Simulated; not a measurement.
# Sr6Sn4N4, a composed functional: a self-consistent calculation at fixed positions

Program: an electronic-structure code (development build), plane waves with its own PAW datasets. The cell is a known structure type with other elements put in, then strained and with its atoms displaced. It was generated, and needn't be a real material.

## Input

Lengths are in Å, energies in eV and positions fractional. Keys for the starting density, mixing and convergence are left out.

```yaml
crystal:
  lattice:
    - [9.0313, -0.061029, -0.056983]
    - [-0.026237, 3.881962, 0.008054]
    - [-3.735663, 0.043364, 8.994367]
  atoms:
    - { symbol: Sr, position: [0.311388, 0.242136, 0.93699] }
    - { symbol: Sr, position: [0.700762, 0.789149, 0.063068] }
    - { symbol: Sr, position: [0.529329, 0.246457, 0.666741] }
    - { symbol: Sr, position: [0.488952, 0.747002, 0.351377] }
    - { symbol: Sr, position: [0.113808, 0.210784, 0.356065] }
    - { symbol: Sr, position: [0.8681, 0.794368, 0.634174] }
    - { symbol: Sn, position: [0.763282, 0.215902, 0.336199] }
    - { symbol: Sn, position: [0.235387, 0.755346, 0.646995] }
    - { symbol: Sn, position: [0.906383, 0.237021, 0.928836] }
    - { symbol: Sn, position: [0.067976, 0.760777, 0.056688] }
    - { symbol: "N", position: [0.680071, 0.267387, 0.499323] }
    - { symbol: "N", position: [0.319165, 0.718944, 0.482357] }
    - { symbol: "N", position: [0.566333, 0.267624, 0.171079] }
    - { symbol: "N", position: [0.43726, 0.79092, 0.833738] }
kpoints:
  mp_grid: { grid: [2, 5, 2], shift: [0.0, 0.5, 0.5] }
magnetization:
  spin_polarized: false
scf:
  occupations: { method: fermi_dirac }
  lower_state_search: "off"
hamiltonian:
  pseudopotentials: { kind: paw }
  xc: { exchange: b88, correlation: pbe }
basis:
  ecutwfc: 420
```

## Result

- Free energy: -47066.3313 eV per cell, -3361.8808 eV per atom (its zero depends on the PAW datasets)
- Energy extrapolated to zero smearing: -47066.2781 eV per cell
- Valence electrons: 136
- k-points at the start of the run: 10
- Spin: not polarised

Electrons near each atom are the smooth valence density's integral over a sphere (radii in Å: Sr 1.40, Sn 1.40, N 1.02). The spheres may overlap, only waves up to 11 Å⁻¹ are summed, and the values aren't ionic charges.

| Atom | Electrons |
|---|---|
| Sr 1 | 8.14 |
| Sr 2 | 8.17 |
| Sr 3 | 8.15 |
| Sr 4 | 8.21 |
| Sr 5 | 8.14 |
| Sr 6 | 8.15 |
| Sn 7 | 12.94 |
| Sn 8 | 12.70 |
| Sn 9 | 12.72 |
| Sn 10 | 12.69 |
| N 11 | 4.86 |
| N 12 | 4.82 |
| N 13 | 4.85 |
| N 14 | 4.78 |

Long-wave Fourier components of the smooth valence density, as its integral over the cell times exp(-iG·r), in electrons:

| h k l | d, Å | Re | Im |
|---|---|---|---|
| 0 0 1 | 8.971 | -0.25 | -0.12 |
| 1 0 0 | 8.318 | 0.83 | 3.86 |
| 1 0 -1 | 7.798 | 0.80 | 2.16 |
| 1 0 1 | 5.177 | 26.4 | 0.99 |
| 1 0 -2 | 4.806 | 17.1 | -0.86 |
| 2 0 -1 | 4.501 | 33.8 | 3.21 |
| 0 0 2 | 4.485 | 12.9 | 2.16 |
| 2 0 0 | 4.159 | -6.03 | 0.81 |
| 2 0 -2 | 3.899 | 12.8 | 0.29 |
| 0 1 0 | 3.882 | 8.19 | -0.18 |
| 0 1 1 | 3.568 | -7.52 | -1.49 |
| 0 1 -1 | 3.557 | 9.95 | -1.19 |
| 1 -1 0 | 3.532 | -18.3 | 2.02 |
| 1 1 0 | 3.503 | 24.1 | 3.73 |

This state isn't known to be the ground state.
